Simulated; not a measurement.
# Be7CaLi8P8, a composed functional: a self-consistent calculation at fixed positions

Program: an electronic-structure code (development build), plane waves with its own PAW datasets. The cell is a crystal's, with a point defect. It was generated, and needn't be a real material.

## Input

Lengths are in Å, energies in eV and positions fractional. Keys for the starting density, mixing and convergence are left out.

```yaml
crystal:
  lattice:
    - [3.619715, 3.721, -6.38238]
    - [0.116975, 7.624888, 0.179809]
    - [3.525796, 0.208419, 6.451038]
  atoms:
    - { symbol: Be, position: [0.989667, 0.007169, 0.987107] }
    - { symbol: Be, position: [0.004479, 0.471523, 0.023422] }
    - { symbol: Be, position: [0.49129, 0.259772, 0.48272] }
    - { symbol: Ca, position: [0.499759, 0.753583, 0.487288] }
    - { symbol: Be, position: [0.26102, 0.128067, 0.253487] }
    - { symbol: Be, position: [0.249367, 0.62352, 0.257005] }
    - { symbol: Be, position: [0.762457, 0.371426, 0.74882] }
    - { symbol: Be, position: [0.742999, 0.881299, 0.743451] }
    - { symbol: Li, position: [0.409681, 0.283453, 0.101546] }
    - { symbol: Li, position: [0.392586, 0.814301, 0.063701] }
    - { symbol: Li, position: [0.928351, 0.05009, 0.583969] }
    - { symbol: Li, position: [0.935475, 0.525095, 0.606014] }
    - { symbol: Li, position: [0.340347, 0.084856, 0.672163] }
    - { symbol: Li, position: [0.329795, 0.58092, 0.661423] }
    - { symbol: Li, position: [0.850286, 0.327869, 0.198124] }
    - { symbol: Li, position: [0.831509, 0.83464, 0.169956] }
    - { symbol: P, position: [0.152841, 0.423687, 0.356949] }
    - { symbol: P, position: [0.148413, 0.932409, 0.381047] }
    - { symbol: P, position: [0.631188, 0.208389, 0.852257] }
    - { symbol: P, position: [0.646857, 0.678321, 0.857698] }
    - { symbol: P, position: [0.103232, 0.187558, 0.890507] }
    - { symbol: P, position: [0.076206, 0.718224, 0.868137] }
    - { symbol: P, position: [0.621179, 0.444277, 0.402394] }
    - { symbol: P, position: [0.611569, 0.938036, 0.383885] }
kpoints:
  mp_grid: { grid: [3, 3, 3], shift: [0.0, 0.5, 0.0] }
magnetization:
  spin_polarized: false
scf:
  occupations: { method: cold, width: 0.0632 }
  lower_state_search: "off"
hamiltonian:
  pseudopotentials: { kind: paw }
  xc: { exchange: rpw86, correlation: lyp }
total_charge: 2
basis:
  ecutwfc: 420
```

## Result

- Free energy: -10324.0956 eV per cell, -430.1706 eV per atom (its zero depends on the PAW datasets)
- Energy extrapolated to zero smearing: -10324.0962 eV per cell
- Valence electrons: 86
- k-points at the start of the run: 14
- Spin: not polarised

Electrons near each atom are the smooth valence density's integral over a sphere (radii in Å: Be 1.31, Ca 1.40, Li 1.40, P 1.39). The spheres may overlap, only waves up to 11 Å⁻¹ are summed, and the values aren't ionic charges.

| Atom | Electrons |
|---|---|
| Be 1 | 1.91 |
| Be 2 | 2.01 |
| Be 3 | 1.98 |
| Ca 4 | 9.56 |
| Be 5 | 2.06 |
| Be 6 | 1.88 |
| Be 7 | 2.19 |
| Be 8 | 2.06 |
| Li 9 | 2.60 |
| Li 10 | 2.61 |
| Li 11 | 2.64 |
| Li 12 | 2.62 |
| Li 13 | 2.59 |
| Li 14 | 2.64 |
| Li 15 | 2.57 |
| Li 16 | 2.51 |
| P 17 | 4.72 |
| P 18 | 4.62 |
| P 19 | 4.50 |
| P 20 | 4.66 |
| P 21 | 4.69 |
| P 22 | 4.55 |
| P 23 | 4.71 |
| P 24 | 4.74 |

Long-wave Fourier components of the smooth valence density, as its integral over the cell times exp(-iG·r), in electrons:

| h k l | d, Å | Re | Im |
|---|---|---|---|
| 1 1 0 | 6.514 | -0.51 | -8.21 |
| 0 1 0 | 6.482 | 0.70 | 5.96 |
| 1 0 -1 | 6.456 | 15.8 | -1.08 |
| 1 0 0 | 6.229 | -6.21 | -0.16 |
| 0 0 1 | 6.193 | -8.52 | 0.17 |
| 0 1 1 | 5.439 | 0.21 | -6.81 |
| 1 1 -1 | 5.140 | -0.51 | 5.10 |
| 1 -1 -1 | 4.162 | -1.41 | -7.19 |
| 2 1 -1 | 4.038 | -1.76 | -5.57 |
| 1 1 1 | 4.035 | -1.06 | 7.15 |
| 0 1 -1 | 3.894 | 0.85 | -5.58 |
| 1 2 0 | 3.808 | 5.70 | -1.24 |
| 2 0 -1 | 3.690 | -5.74 | -0.39 |
| 1 0 -2 | 3.667 | -5.45 | 0.18 |

This state isn't known to be the ground state.
